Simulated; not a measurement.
# Li3LaBi2, a composed functional: a self-consistent calculation at fixed positions

Program: an electronic-structure code (development build), plane waves with its own PAW datasets. The cell is disordered. It was generated, and needn't be a real material.

## Input

Lengths are in Å, energies in eV and positions fractional. Keys for the starting density, mixing and convergence are left out.

```yaml
crystal:
  lattice:
    - [5.361402, 1.209123, -0.072216]
    - [0.365685, 5.459887, -0.586504]
    - [-0.914192, -0.769317, 5.463106]
  atoms:
    - { symbol: Li, position: [0.348884, 0.735111, 0.40657] }
    - { symbol: Li, position: [0.208742, 0.625016, 0.920247] }
    - { symbol: Li, position: [0.893575, 0.859849, 0.575803] }
    - { symbol: La, position: [0.05226, 0.281799, 0.287859] }
    - { symbol: Bi, position: [0.63104, 0.366605, 0.674443] }
    - { symbol: Bi, position: [0.489787, 0.99649, 0.894362] }
kpoints:
  mp_grid: { grid: [4, 4, 4], shift: [0.0, 0.0, 0.0] }
magnetization:
  spin_polarized: false
scf:
  occupations: { method: fermi_dirac, width: 0.0129 }
  lower_state_search: "off"
hamiltonian:
  pseudopotentials: { kind: paw }
  xc:
    exchange: { pbe: { weight: 1.0, kappa: 1.039, mu: 0.2428 } }
    correlation: pbe
basis:
  ecutwfc: 420
```

## Result

- Free energy: -31785.4680 eV per cell, -5297.5780 eV per atom (its zero depends on the PAW datasets)
- Energy extrapolated to zero smearing: -31785.4660 eV per cell
- Valence electrons: 50
- k-points at the start of the run: 36
- Spin: not polarised

Electrons near each atom are the smooth valence density's integral over a sphere (radii in Å: Li 1.40, La 1.40, Bi 1.40). The spheres may overlap, only waves up to 11 Å⁻¹ are summed, and the values aren't ionic charges.

| Atom | Electrons |
|---|---|
| Li 1 | 2.75 |
| Li 2 | 2.63 |
| Li 3 | 2.66 |
| La 4 | 8.17 |
| Bi 5 | 12.97 |
| Bi 6 | 12.89 |

Long-wave Fourier components of the smooth valence density, as its integral over the cell times exp(-iG·r), in electrons:

| h k l | d, Å | Re | Im |
|---|---|---|---|
| 0 0 1 | 5.358 | 0.09 | 11.6 |
| 1 0 0 | 5.217 | -11.7 | 2.69 |
| 0 1 0 | 5.162 | 2.07 | -9.80 |
| 1 1 0 | 4.227 | 0.07 | -3.09 |
| 0 1 -1 | 4.173 | 8.67 | 1.84 |
| 1 0 -1 | 4.033 | 2.59 | 11.2 |
| 1 1 -1 | 3.899 | -5.78 | -4.05 |
| 1 0 1 | 3.499 | -13.2 | -18.8 |
| 0 1 1 | 3.385 | 8.85 | 3.63 |
| 1 -1 0 | 3.287 | -10.1 | -2.68 |
| 1 1 1 | 2.938 | -14.6 | 4.29 |
| 1 -1 1 | 2.856 | 3.23 | -2.46 |
| 1 -1 -1 | 2.750 | -17.1 | 6.87 |
| 0 0 2 | 2.679 | -2.61 | 4.11 |

This state isn't known to be the ground state.
